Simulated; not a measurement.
# Nb6Tl2, r2SCAN: a self-consistent calculation at fixed positions

Program: an electronic-structure code (development build), plane waves with its own PAW datasets. The cell matches entry 1521727 of the Crystallography Open Database, at 0.989 times its volume per atom.

## Input

Lengths are in Å, energies in eV and positions fractional. Keys for the starting density, mixing and convergence are left out.

```yaml
crystal:
  lattice:
    - [5.27798927, 0.0, 0.0]
    - [0.0, 5.27798927, 0.0]
    - [0.0, 0.0, 5.27798927]
  atoms:
    - { symbol: Nb, position: [0.25, 0.0, 0.5] }
    - { symbol: Nb, position: [0.5, 0.75, 0.0] }
    - { symbol: Nb, position: [0.75, 0.0, 0.5] }
    - { symbol: Nb, position: [0.5, 0.25, 0.0] }
    - { symbol: Nb, position: [0.0, 0.5, 0.75] }
    - { symbol: Nb, position: [0.0, 0.5, 0.25] }
    - { symbol: Tl, position: [0.0, 0.0, 0.0] }
    - { symbol: Tl, position: [0.5, 0.5, 0.5] }
kpoints:
  mp_grid: { grid: [4, 4, 4], shift: [0.5, 0.5, 0.5] }
magnetization:
  spin_polarized: false
scf:
  occupations: { method: fermi_dirac }
  lower_state_search: "off"
hamiltonian:
  pseudopotentials: { kind: paw }
  xc: r2scan
basis:
  ecutwfc: 500
```

## Result

- Free energy: -50297.9835 eV per cell, -6287.2479 eV per atom (its zero depends on the PAW datasets)
- Energy extrapolated to zero smearing: -50297.8162 eV per cell
- Valence electrons: 104
- k-points at the start of the run: 4
- Spin: not polarised

Electrons near each atom are the smooth valence density's integral over a sphere (radii in Å: Nb 1.40, Tl 1.40). The spheres may overlap, only waves up to 11 Å⁻¹ are summed, and the values aren't ionic charges.

| Atom | Electrons |
|---|---|
| Nb 1 | 11.43 |
| Nb 2 | 11.43 |
| Nb 3 | 11.43 |
| Nb 4 | 11.43 |
| Nb 5 | 11.43 |
| Nb 6 | 11.43 |
| Tl 7 | 11.75 |
| Tl 8 | 11.75 |

Long-wave Fourier components of the smooth valence density, as its integral over the cell times exp(-iG·r), in electrons:

| h k l | d, Å | Re | Im |
|---|---|---|---|
| 0 1 1 | 3.732 | 0.16 | 0.00 |
| 0 1 -1 | 3.732 | 0.16 | 0.00 |
| 1 0 1 | 3.732 | 0.16 | 0.00 |
| 1 0 -1 | 3.732 | 0.16 | 0.00 |
| 1 1 0 | 3.732 | 0.16 | 0.00 |
| 1 -1 0 | 3.732 | 0.16 | 0.00 |
| 0 0 2 | 2.639 | 23.5 | 0.00 |
| 0 2 0 | 2.639 | 23.5 | 0.00 |
| 2 0 0 | 2.639 | 23.5 | 0.00 |
| 0 1 2 | 2.360 | 19.5 | 0.00 |
| 0 1 -2 | 2.360 | 19.5 | 0.00 |
| 0 2 1 | 2.360 | -19.5 | 0.00 |
| 0 2 -1 | 2.360 | -19.5 | 0.00 |
| 1 0 2 | 2.360 | -19.5 | 0.00 |

This state isn't known to be the ground state.
